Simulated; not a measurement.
# Tm4Au2P4O2, PBE: a self-consistent calculation at fixed positions

Program: an electronic-structure code (development build), plane waves with its own PAW datasets. The cell is a slab in vacuum. It was generated, and needn't be a real material.

## Input

Lengths are in Å, energies in eV and positions fractional. Keys for the starting density, mixing and convergence are left out.

```yaml
crystal:
  lattice:
    - [7.349803, 0.0, 0.0]
    - [-2.564869, -9.125063, 0.0]
    - [0.0, 0.0, 11.511058]
  atoms:
    - { symbol: Tm, position: [0.970165, 0.624622, 0.068901] }
    - { symbol: Tm, position: [0.055138, 0.273586, 0.036877] }
    - { symbol: Tm, position: [0.646314, 0.054675, 0.216945] }
    - { symbol: Tm, position: [0.426978, 0.578051, 0.162531] }
    - { symbol: Au, position: [0.706317, 0.832337, 0.043076] }
    - { symbol: Au, position: [0.30906, 0.064044, 0.0581] }
    - { symbol: P, position: [0.298319, 0.838764, 0.143328] }
    - { symbol: P, position: [0.771933, 0.800993, 0.239709] }
    - { symbol: P, position: [0.682974, 0.366345, 0.187648] }
    - { symbol: P, position: [0.388986, 0.262779, 0.185187] }
    - { symbol: O, position: [0.964665, 0.159408, 0.213645] }
    - { symbol: O, position: [0.102518, 0.469348, 0.16434] }
kpoints:
  mp_grid: { grid: [3, 2, 1], shift: [0.0, 0.0, 0.0] }
magnetization:
  spin_polarized: false
scf:
  occupations: { method: fermi_dirac }
  lower_state_search: "off"
hamiltonian:
  pseudopotentials: { kind: paw }
  xc: pbe
basis:
  ecutwfc: 420
```

## Result

- Free energy: -82102.9576 eV per cell, -6841.9131 eV per atom (its zero depends on the PAW datasets)
- Energy extrapolated to zero smearing: -82102.1773 eV per cell
- Valence electrons: 162
- k-points at the start of the run: 4
- Spin: not polarised

Electrons near each atom are the smooth valence density's integral over a sphere (radii in Å: Tm 1.40, Au 1.40, P 1.39, O 0.95). The spheres may overlap, only waves up to 11 Å⁻¹ are summed, and the values aren't ionic charges.

| Atom | Electrons |
|---|---|
| Tm 1 | 20.84 |
| Tm 2 | 20.87 |
| Tm 3 | 20.86 |
| Tm 4 | 20.82 |
| Au 5 | 17.85 |
| Au 6 | 17.96 |
| P 7 | 4.43 |
| P 8 | 4.32 |
| P 9 | 4.46 |
| P 10 | 4.70 |
| O 11 | 5.45 |
| O 12 | 5.56 |

Long-wave Fourier components of the smooth valence density, as its integral over the cell times exp(-iG·r), in electrons:

| h k l | d, Å | Re | Im |
|---|---|---|---|
| 0 0 1 | 11.511 | 104 | -94.7 |
| 0 1 0 | 9.125 | 6.07 | -0.44 |
| 0 1 1 | 7.151 | -1.91 | 0.39 |
| 0 1 -1 | 7.151 | 0.43 | 5.92 |
| 1 0 0 | 7.076 | 2.67 | 3.67 |
| 1 -1 0 | 6.509 | -0.96 | 29.0 |
| 1 0 1 | 6.028 | 22.6 | 6.13 |
| 1 0 -1 | 6.028 | 8.33 | -20.0 |
| 0 0 2 | 5.755 | 11.9 | -87.7 |
| 1 -1 1 | 5.666 | 27.2 | 17.8 |
| 1 -1 -1 | 5.666 | -18.0 | 4.60 |
| 1 1 0 | 4.977 | -38.6 | 3.04 |
| 0 1 2 | 4.868 | 3.52 | 15.0 |
| 0 1 -2 | 4.868 | -9.07 | -3.86 |

This state isn't known to be the ground state.
